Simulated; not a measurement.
# In2La4Ge4, PBE: a self-consistent calculation at fixed positions

Program: an electronic-structure code (development build), plane waves with its own PAW datasets. The cell is a known structure type with other elements put in, at an estimated volume. It was generated, and needn't be a real material.

## Input

Lengths are in Å, energies in eV and positions fractional. Keys for the starting density, mixing and convergence are left out.

```yaml
crystal:
  lattice:
    - [7.70639, 0.0, 0.0]
    - [0.0, 7.70639, 0.0]
    - [0.0, 0.0, 4.464061]
  atoms:
    - { symbol: In, position: [0.0, 0.0, 0.0] }
    - { symbol: In, position: [0.5, 0.5, 0.0] }
    - { symbol: La, position: [0.17965, 0.67965, 0.5] }
    - { symbol: La, position: [0.32035, 0.17965, 0.5] }
    - { symbol: La, position: [0.82035, 0.32035, 0.5] }
    - { symbol: La, position: [0.67965, 0.82035, 0.5] }
    - { symbol: Ge, position: [0.38192, 0.88192, 0.0] }
    - { symbol: Ge, position: [0.11808, 0.38192, 0.0] }
    - { symbol: Ge, position: [0.61808, 0.11808, 0.0] }
    - { symbol: Ge, position: [0.88192, 0.61808, 0.0] }
kpoints:
  mp_grid: { grid: [3, 3, 4], shift: [0.0, 0.0, 0.0] }
magnetization:
  spin_polarized: false
scf:
  occupations: { method: gaussian, width: 0.0919 }
  lower_state_search: "off"
hamiltonian:
  pseudopotentials: { kind: paw }
  xc: pbe
basis:
  ecutwfc: 420
```

## Result

- Free energy: -53383.7508 eV per cell, -5338.3751 eV per atom (its zero depends on the PAW datasets)
- Energy extrapolated to zero smearing: -53383.7472 eV per cell
- Valence electrons: 126
- k-points at the start of the run: 9
- Spin: not polarised

Electrons near each atom are the smooth valence density's integral over a sphere (radii in Å: In 1.40, La 1.40, Ge 1.40). The spheres may overlap, only waves up to 11 Å⁻¹ are summed, and the values aren't ionic charges.

| Atom | Electrons |
|---|---|
| In 1 | 11.47 |
| In 2 | 11.47 |
| La 3 | 8.24 |
| La 4 | 8.24 |
| La 5 | 8.24 |
| La 6 | 8.24 |
| Ge 7 | 12.99 |
| Ge 8 | 12.99 |
| Ge 9 | 12.99 |
| Ge 10 | 12.99 |

Long-wave Fourier components of the smooth valence density, as its integral over the cell times exp(-iG·r), in electrons:

| h k l | d, Å | Re | Im |
|---|---|---|---|
| 1 1 0 | 5.449 | -11.0 | 0.00 |
| 1 -1 0 | 5.449 | -11.0 | 0.00 |
| 0 0 1 | 4.464 | 39.6 | 0.00 |
| 0 2 0 | 3.853 | 7.67 | 0.00 |
| 2 0 0 | 3.853 | 7.67 | 0.00 |
| 1 1 1 | 3.453 | -2.14 | 0.00 |
| 1 1 -1 | 3.453 | -2.14 | 0.00 |
| 1 -1 1 | 3.453 | -2.14 | 0.00 |
| 1 -1 -1 | 3.453 | -2.14 | 0.00 |
| 1 2 0 | 3.446 | 14.5 | 0.00 |
| 1 -2 0 | 3.446 | -14.5 | 0.00 |
| 2 1 0 | 3.446 | -14.5 | 0.00 |
| 2 -1 0 | 3.446 | 14.5 | 0.00 |
| 0 2 1 | 2.917 | 27.5 | 0.00 |

This state isn't known to be the ground state.
